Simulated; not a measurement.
# Cs2InAgCl6, revPBE with spin-orbit coupling: a self-consistent calculation at fixed positions

Program: an electronic-structure code (development build), plane waves with its own PAW datasets. The cell is strained, with displaced atoms. It was generated, and needn't be a real material.

## Input

Lengths are in Å, energies in eV and positions fractional. Keys for the starting density, mixing and convergence are left out.

```yaml
crystal:
  lattice:
    - [0.00143, 5.325699, 5.320987]
    - [5.306562, 0.013261, 5.309156]
    - [5.305973, 5.31328, 0.013849]
  atoms:
    - { symbol: Cs, position: [0.289996, 0.224063, 0.278015] }
    - { symbol: Cs, position: [0.755117, 0.717873, 0.774264] }
    - { symbol: In, position: [0.017943, 0.975974, 0.038922] }
    - { symbol: Ag, position: [0.487742, 0.531213, 0.475378] }
    - { symbol: Cl, position: [0.770306, 0.198946, 0.253346] }
    - { symbol: Cl, position: [0.219974, 0.757032, 0.240223] }
    - { symbol: Cl, position: [0.260493, 0.794278, 0.746413] }
    - { symbol: Cl, position: [0.733501, 0.231493, 0.752854] }
    - { symbol: Cl, position: [0.260981, 0.173368, 0.757872] }
    - { symbol: Cl, position: [0.744826, 0.752506, 0.25558] }
kpoints:
  mp_grid: { grid: [3, 3, 3], shift: [0.0, 0.0, 0.0] }
magnetization:
  noncollinear: true
  spin_orbit: true
scf:
  occupations: { method: fermi_dirac }
hamiltonian:
  pseudopotentials: { kind: paw_fr }
  xc: revpbe
basis:
  ecutwfc: 420
```

## Result

- Free energy: -31073.2070 eV per cell, -3107.3207 eV per atom (its zero depends on the PAW datasets)
- Energy extrapolated to zero smearing: -31073.2069 eV per cell
- Valence electrons: 92
- k-points at the start of the run: 14
- Spin: spinor wavefunctions, with every site's spin moment under 0.01 μB

Electrons near each atom are the smooth valence density's integral over a sphere (radii in Å: Cs 1.40, In 1.40, Ag 1.40, Cl 1.28). The spheres may overlap, only waves up to 11 Å⁻¹ are summed, and the values aren't ionic charges.

| Atom | Electrons |
|---|---|
| Cs 1 | 6.71 |
| Cs 2 | 6.70 |
| In 3 | 11.71 |
| Ag 4 | 17.83 |
| Cl 5 | 6.29 |
| Cl 6 | 6.42 |
| Cl 7 | 6.25 |
| Cl 8 | 6.19 |
| Cl 9 | 6.29 |
| Cl 10 | 6.25 |

Long-wave Fourier components of the smooth valence density, as its integral over the cell times exp(-iG·r), in electrons:

| h k l | d, Å | Re | Im |
|---|---|---|---|
| 1 1 1 | 6.141 | 0.80 | -2.67 |
| 1 0 0 | 6.139 | -7.24 | -2.19 |
| 0 1 0 | 6.121 | 1.36 | 5.59 |
| 0 0 1 | 6.120 | -5.99 | -5.03 |
| 1 0 1 | 5.313 | 25.7 | 0.03 |
| 1 1 0 | 5.308 | 25.9 | -3.19 |
| 0 1 1 | 5.306 | 25.9 | 0.64 |
| 2 1 1 | 3.764 | 22.0 | -9.49 |
| 1 1 2 | 3.755 | 21.3 | -3.83 |
| 1 -1 0 | 3.754 | 21.3 | -3.29 |
| 1 2 1 | 3.753 | 25.0 | -3.01 |
| 1 0 -1 | 3.752 | 22.4 | 2.03 |
| 0 1 -1 | 3.746 | 20.7 | -1.00 |
| 2 1 2 | 3.208 | -5.84 | -7.45 |

This state isn't known to be the ground state.
